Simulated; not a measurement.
# RuMo2B2, PBE: a self-consistent calculation at fixed positions

Program: an electronic-structure code (development build), plane waves with its own PAW datasets. The cell is a known structure type with other elements put in, then strained and with its atoms displaced. It was generated, and needn't be a real material.

## Input

Lengths are in Å, energies in eV and positions fractional. Keys for the starting density, mixing and convergence are left out.

```yaml
crystal:
  lattice:
    - [0.001532, 0.00625, 3.305747]
    - [3.717553, -2.275696, 1.650105]
    - [3.772711, 2.363782, -1.646699]
  atoms:
    - { symbol: Ru, position: [0.931771, 0.04761, 0.97063] }
    - { symbol: Mo, position: [0.465184, 0.725819, 0.691275] }
    - { symbol: Mo, position: [0.560626, 0.306469, 0.320602] }
    - { symbol: B, position: [0.81242, 0.683056, 0.295847] }
    - { symbol: B, position: [0.215175, 0.284582, 0.706017] }
kpoints:
  mp_grid: { grid: [7, 5, 5], shift: [0.5, 0.0, 0.0] }
magnetization:
  spin_polarized: false
scf:
  occupations: { method: gaussian, width: 0.2276 }
  lower_state_search: "off"
hamiltonian:
  pseudopotentials: { kind: paw }
  xc: pbe
basis:
  ecutwfc: 420
```

## Result

- Free energy: -16103.4616 eV per cell, -3220.6923 eV per atom (its zero depends on the PAW datasets)
- Energy extrapolated to zero smearing: -16103.4247 eV per cell
- Valence electrons: 50
- k-points at the start of the run: 88
- Spin: not polarised

Electrons near each atom are the smooth valence density's integral over a sphere (radii in Å: Ru 1.40, Mo 1.40, B 1.15). The spheres may overlap, only waves up to 11 Å⁻¹ are summed, and the values aren't ionic charges.

| Atom | Electrons |
|---|---|
| Ru 1 | 15.85 |
| Mo 2 | 12.75 |
| Mo 3 | 12.91 |
| B 4 | 3.05 |
| B 5 | 3.42 |

Long-wave Fourier components of the smooth valence density, as its integral over the cell times exp(-iG·r), in electrons:

| h k l | d, Å | Re | Im |
|---|---|---|---|
| 0 0 1 | 3.990 | 2.86 | 2.52 |
| 0 1 0 | 3.905 | 5.22 | -3.14 |
| 0 1 1 | 3.744 | 0.32 | 1.13 |
| 1 1 0 | 3.025 | 14.9 | -0.25 |
| 1 0 -1 | 3.023 | 8.24 | 2.53 |
| 1 0 0 | 2.698 | -4.35 | 4.68 |
| 1 1 -1 | 2.688 | -3.93 | 1.53 |
| 0 1 -1 | 2.322 | 15.9 | -4.28 |
| 0 1 2 | 2.221 | 15.4 | -1.12 |
| 1 1 1 | 2.204 | 12.4 | 0.80 |
| 1 0 -2 | 2.198 | 15.9 | 0.36 |
| 0 2 1 | 2.177 | 13.3 | -4.71 |
| 1 -1 -1 | 2.174 | 15.3 | 3.84 |
| 1 2 0 | 2.170 | 13.4 | -2.93 |

This state isn't known to be the ground state.
